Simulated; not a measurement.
# Ta3Se6Pb3, a composed functional: a self-consistent calculation at fixed positions

Program: an electronic-structure code (development build), plane waves with its own PAW datasets. The cell is a slab in vacuum. It was generated, and needn't be a real material.

## Input

Lengths are in Å, energies in eV and positions fractional. Keys for the starting density, mixing and convergence are left out.

```yaml
crystal:
  lattice:
    - [3.400445, 0.0, 0.0]
    - [-1.955026, -9.806786, 0.0]
    - [0.0, 0.0, 24.53475179]
  atoms:
    - { symbol: Ta, position: [0.479254, 0.534647, 0.37351189] }
    - { symbol: Ta, position: [0.076974, 0.604311, 0.49948113] }
    - { symbol: Ta, position: [0.528151, 0.694595, 0.62147899] }
    - { symbol: Se, position: [0.58473, 0.756471, 0.42540118] }
    - { symbol: Se, position: [0.159233, 0.841762, 0.5458195] }
    - { symbol: Se, position: [0.688924, 0.920832, 0.65355264] }
    - { symbol: Se, position: [0.868675, 0.337441, 0.34644736] }
    - { symbol: Se, position: [0.451802, 0.385627, 0.47331679] }
    - { symbol: Se, position: [0.879812, 0.469078, 0.59367322] }
    - { symbol: Pb, position: [0.797523, 0.035401, 0.38700633] }
    - { symbol: Pb, position: [0.260324, 0.115659, 0.51881305] }
    - { symbol: Pb, position: [0.80813, 0.200391, 0.62972742] }
kpoints:
  mp_grid: { grid: [5, 2, 1], shift: [0.5, 0.5, 0.0] }
magnetization:
  spin_polarized: false
scf:
  occupations: { method: fermi_dirac, width: 0.0153 }
  lower_state_search: "off"
hamiltonian:
  pseudopotentials: { kind: paw }
  xc: { exchange: r2scan, correlation: pbesol }
efield:
  axis: 3
  dipole_correction: true
  amplitude: 0.269
basis:
  ecutwfc: 500
```

## Result

- Free energy: -98579.9559 eV per cell, -8214.9963 eV per atom (its zero depends on the PAW datasets)
- Energy extrapolated to zero smearing: -98579.9493 eV per cell
- Valence electrons: 177
- k-points at the start of the run: 5
- Spin: not polarised

Electrons near each atom are the smooth valence density's integral over a sphere (radii in Å: Ta 1.40, Se 1.40, Pb 1.40). The spheres may overlap, only waves up to 11 Å⁻¹ are summed, and the values aren't ionic charges.

| Atom | Electrons |
|---|---|
| Ta 1 | 10.87 |
| Ta 2 | 10.86 |
| Ta 3 | 10.89 |
| Se 4 | 15.16 |
| Se 5 | 15.12 |
| Se 6 | 15.17 |
| Se 7 | 15.05 |
| Se 8 | 15.05 |
| Se 9 | 15.11 |
| Pb 10 | 11.86 |
| Pb 11 | 11.97 |
| Pb 12 | 11.95 |

Long-wave Fourier components of the smooth valence density, as its integral over the cell times exp(-iG·r), in electrons:

| h k l | d, Å | Re | Im |
|---|---|---|---|
| 0 0 1 | 24.535 | -141 | 5.77 |
| 0 0 2 | 12.267 | 58.9 | -8.31 |
| 0 1 0 | 9.807 | -11.1 | 6.62 |
| 0 1 1 | 9.106 | -0.49 | 6.48 |
| 0 1 -1 | 9.106 | 22.2 | -23.0 |
| 0 0 3 | 8.178 | 15.6 | 6.59 |
| 0 1 2 | 7.660 | 1.78 | -4.51 |
| 0 1 -2 | 7.660 | -20.6 | 25.8 |
| 0 1 3 | 6.281 | 6.03 | -6.82 |
| 0 1 -3 | 6.281 | 5.47 | -10.5 |
| 0 0 4 | 6.134 | -42.1 | -2.39 |
| 0 1 4 | 5.200 | -11.9 | 10.1 |
| 0 1 -4 | 5.200 | 11.1 | -10.1 |
| 0 0 5 | 4.907 | 20.9 | -1.16 |

This state isn't known to be the ground state.
